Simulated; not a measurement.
# GaTb, PBE: a self-consistent calculation at fixed positions

Program: an electronic-structure code (development build), plane waves with its own PAW datasets. The cell is a known structure type with other elements put in, then strained and with its atoms displaced. It was generated, and needn't be a real material.

## Input

Lengths are in Å, energies in eV and positions fractional. Keys for the starting density, mixing and convergence are left out.

```yaml
crystal:
  lattice:
    - [3.561637, -0.050318, 0.051107]
    - [-0.050318, 3.593849, 0.001969]
    - [0.051107, 0.001969, 3.60618]
  atoms:
    - { symbol: Ga, position: [0.048244, 0.958405, 0.924971] }
    - { symbol: Tb, position: [0.53265, 0.53704, 0.510663] }
kpoints:
  mp_grid: { grid: [5, 5, 5], shift: [0.0, 0.0, 0.0] }
magnetization:
  spin_polarized: true
scf:
  occupations: { method: fermi_dirac }
hamiltonian:
  pseudopotentials: { kind: paw }
  xc: pbe
basis:
  ecutwfc: 420
```

## Result

- Free energy: -13727.6412 eV per cell, -6863.8206 eV per atom (its zero depends on the PAW datasets)
- Energy extrapolated to zero smearing: -13727.5435 eV per cell
- Valence electrons: 32
- k-points at the start of the run: 63
- Spin: collinear
- Total spin moment of the cell: about 6.0 μB

Electrons near each atom are the smooth valence density's integral over a sphere (radii in Å: Ga 1.40, Tb 1.40). The spheres may overlap, only waves up to 11 Å⁻¹ are summed, and the values aren't ionic charges. The spin moments are the program's own, from other spheres that don't overlap.

| Atom | Electrons | Spin moment, μB |
|---|---|---|
| Ga 1 | 12.04 | -0.03 |
| Tb 2 | 16.81 | 5.85 |

Long-wave Fourier components of the smooth valence density, as its integral over the cell times exp(-iG·r), in electrons:

| h k l | d, Å | Re | Im |
|---|---|---|---|
| 0 0 1 | 3.605 | -4.14 | 5.47 |
| 0 1 0 | 3.593 | -3.05 | 5.64 |
| 1 0 0 | 3.559 | -3.21 | -0.34 |
| 1 0 1 | 2.570 | 17.8 | -1.31 |
| 1 -1 0 | 2.565 | 17.0 | -4.16 |
| 0 1 1 | 2.547 | 15.6 | 2.56 |
| 0 1 -1 | 2.543 | 17.9 | -3.36 |
| 1 0 -1 | 2.498 | 15.5 | -7.02 |
| 1 1 0 | 2.494 | 16.9 | -4.48 |
| 1 -1 1 | 2.109 | -1.12 | -0.34 |
| 1 1 1 | 2.071 | -0.68 | 6.84 |
| 1 -1 -1 | 2.071 | -4.47 | -6.81 |
| 1 1 -1 | 2.031 | -1.28 | -0.56 |
| 0 0 2 | 1.802 | 10.2 | 4.26 |

This state isn't known to be the ground state. An open f shell has many self-consistent states, and a run often ends in a higher one.
